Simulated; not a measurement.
# CuCaZrSb3, a composed functional: a self-consistent calculation at fixed positions

Program: an electronic-structure code (development build), plane waves with its own PAW datasets. The cell is a crystal's, with a point defect. It was generated, and needn't be a real material.

## Input

Lengths are in Å, energies in eV and positions fractional. Keys for the starting density, mixing and convergence are left out.

```yaml
crystal:
  lattice:
    - [3.93072, -0.0001, -0.001187]
    - [-0.0001, 3.921944, 0.00946]
    - [-0.002621, 0.02088, 8.671832]
  atoms:
    - { symbol: Cu, position: [0.984, 0.984076, 0.006519] }
    - { symbol: Ca, position: [0.017964, 0.526077, 0.741189] }
    - { symbol: Zr, position: [0.522871, 0.009756, 0.26068] }
    - { symbol: Sb, position: [0.517878, 0.475903, 0.001896] }
    - { symbol: Sb, position: [0.987645, 0.503879, 0.374793] }
    - { symbol: Sb, position: [0.439019, 0.990981, 0.604004] }
kpoints:
  mp_grid: { grid: [5, 5, 2], shift: [0.5, 0.5, 0.5] }
magnetization:
  spin_polarized: false
scf:
  occupations: { method: fermi_dirac }
  lower_state_search: "off"
hamiltonian:
  pseudopotentials: { kind: paw }
  xc: { exchange: r2scan, correlation: pbe }
basis:
  ecutwfc: 500
```

## Result

- Free energy: -32144.9035 eV per cell, -5357.4839 eV per atom (its zero depends on the PAW datasets)
- Energy extrapolated to zero smearing: -32144.8490 eV per cell
- Valence electrons: 86
- k-points at the start of the run: 25
- Spin: not polarised

Electrons near each atom are the smooth valence density's integral over a sphere (radii in Å: Cu 1.40, Ca 1.40, Zr 1.40, Sb 1.40). The spheres may overlap, only waves up to 11 Å⁻¹ are summed, and the values aren't ionic charges.

| Atom | Electrons |
|---|---|
| Cu 1 | 18.49 |
| Ca 2 | 8.68 |
| Zr 3 | 10.01 |
| Sb 4 | 13.26 |
| Sb 5 | 13.22 |
| Sb 6 | 13.23 |

Long-wave Fourier components of the smooth valence density, as its integral over the cell times exp(-iG·r), in electrons:

| h k l | d, Å | Re | Im |
|---|---|---|---|
| 0 0 1 | 8.672 | 10.1 | -4.01 |
| 0 0 2 | 4.336 | 15.4 | -0.99 |
| 1 0 0 | 3.931 | 5.20 | -0.04 |
| 0 1 0 | 3.922 | 6.25 | 1.50 |
| 1 0 -1 | 3.581 | 1.18 | 5.27 |
| 0 1 1 | 3.580 | 2.80 | -1.17 |
| 1 0 1 | 3.579 | 10.6 | 5.03 |
| 0 1 -1 | 3.567 | 6.07 | -0.12 |
| 0 1 2 | 2.916 | 8.29 | -17.0 |
| 1 0 -2 | 2.913 | 7.55 | -12.6 |
| 1 0 2 | 2.911 | -0.22 | 15.4 |
| 0 1 -2 | 2.902 | 7.30 | 16.3 |
| 0 0 3 | 2.891 | 34.3 | -0.05 |
| 1 -1 0 | 2.776 | -4.54 | -5.48 |

This state isn't known to be the ground state.
